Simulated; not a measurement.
# O4K4Ag4Co, r2SCAN: a self-consistent calculation at fixed positions

Program: an electronic-structure code (development build), plane waves with its own PAW datasets. The cell is a crystal's, with a point defect. It was generated, and needn't be a real material.

## Input

Lengths are in Å, energies in eV and positions fractional. Keys for the starting density, mixing and convergence are left out.

```yaml
crystal:
  lattice:
    - [-0.039412, 0.048756, 5.7005]
    - [4.943455, -5.053137, 2.770237]
    - [4.991653, 5.061923, -2.84177]
  atoms:
    - { symbol: O, position: [0.2466, 0.187294, 0.187983] }
    - { symbol: O, position: [0.552339, 0.189791, 0.802112] }
    - { symbol: O, position: [0.25869, 0.811609, 0.811012] }
    - { symbol: O, position: [0.935247, 0.80676, 0.191798] }
    - { symbol: K, position: [0.752795, 0.180939, 0.189742] }
    - { symbol: K, position: [0.075438, 0.17732, 0.81747] }
    - { symbol: K, position: [0.753718, 0.812295, 0.812377] }
    - { symbol: K, position: [0.443762, 0.816384, 0.195772] }
    - { symbol: Ag, position: [0.387645, 0.212149, 0.500234] }
    - { symbol: Ag, position: [0.406504, 0.498699, 0.79502] }
    - { symbol: Ag, position: [0.09999, 0.796012, 0.498] }
    - { symbol: Ag, position: [0.105591, 0.491437, 0.213499] }
    - { symbol: Co, position: [0.850855, 0.453465, 0.498815] }
kpoints:
  mp_grid: { grid: [4, 3, 3], shift: [0.0, 0.0, 0.0] }
magnetization:
  spin_polarized: false
scf:
  occupations: { method: tetrahedron }
  lower_state_search: "off"
hamiltonian:
  pseudopotentials: { kind: paw }
  xc: r2scan
basis:
  ecutwfc: 500
```

## Result

- Free energy: -43984.9497 eV per cell, -3383.4577 eV per atom (its zero depends on the PAW datasets)
- Valence electrons: 153
- k-points at the start of the run: 19
- Spin: not polarised

Electrons near each atom are the smooth valence density's integral over a sphere (radii in Å: O 0.95, K 1.40, Ag 1.40, Co 1.39). The spheres may overlap, only waves up to 11 Å⁻¹ are summed, and the values aren't ionic charges.

| Atom | Electrons |
|---|---|
| O 1 | 5.53 |
| O 2 | 5.53 |
| O 3 | 5.52 |
| O 4 | 5.52 |
| K 5 | 7.87 |
| K 6 | 7.89 |
| K 7 | 7.86 |
| K 8 | 7.86 |
| Ag 9 | 18.01 |
| Ag 10 | 17.98 |
| Ag 11 | 17.99 |
| Ag 12 | 17.99 |
| Co 13 | 15.94 |

Long-wave Fourier components of the smooth valence density, as its integral over the cell times exp(-iG·r), in electrons:

| h k l | d, Å | Re | Im |
|---|---|---|---|
| 0 0 1 | 7.111 | -21.8 | -0.74 |
| 0 1 0 | 7.097 | -19.4 | -5.56 |
| 0 1 -1 | 5.081 | 5.62 | 3.96 |
| 1 0 0 | 5.008 | 8.68 | -25.6 |
| 1 0 -1 | 4.974 | -10.0 | 27.2 |
| 0 1 1 | 4.967 | 4.77 | 4.42 |
| 1 1 -1 | 4.935 | 5.30 | -25.0 |
| 1 1 0 | 4.914 | -6.33 | 21.5 |
| 1 -1 0 | 3.580 | -7.10 | -15.6 |
| 1 0 1 | 3.561 | -9.14 | -19.1 |
| 0 0 2 | 3.555 | -14.4 | 2.31 |
| 0 2 0 | 3.549 | -14.8 | 9.63 |
| 1 -1 -1 | 3.547 | 8.36 | 14.2 |
| 1 1 -2 | 3.530 | -3.98 | -20.2 |

This state isn't known to be the ground state.
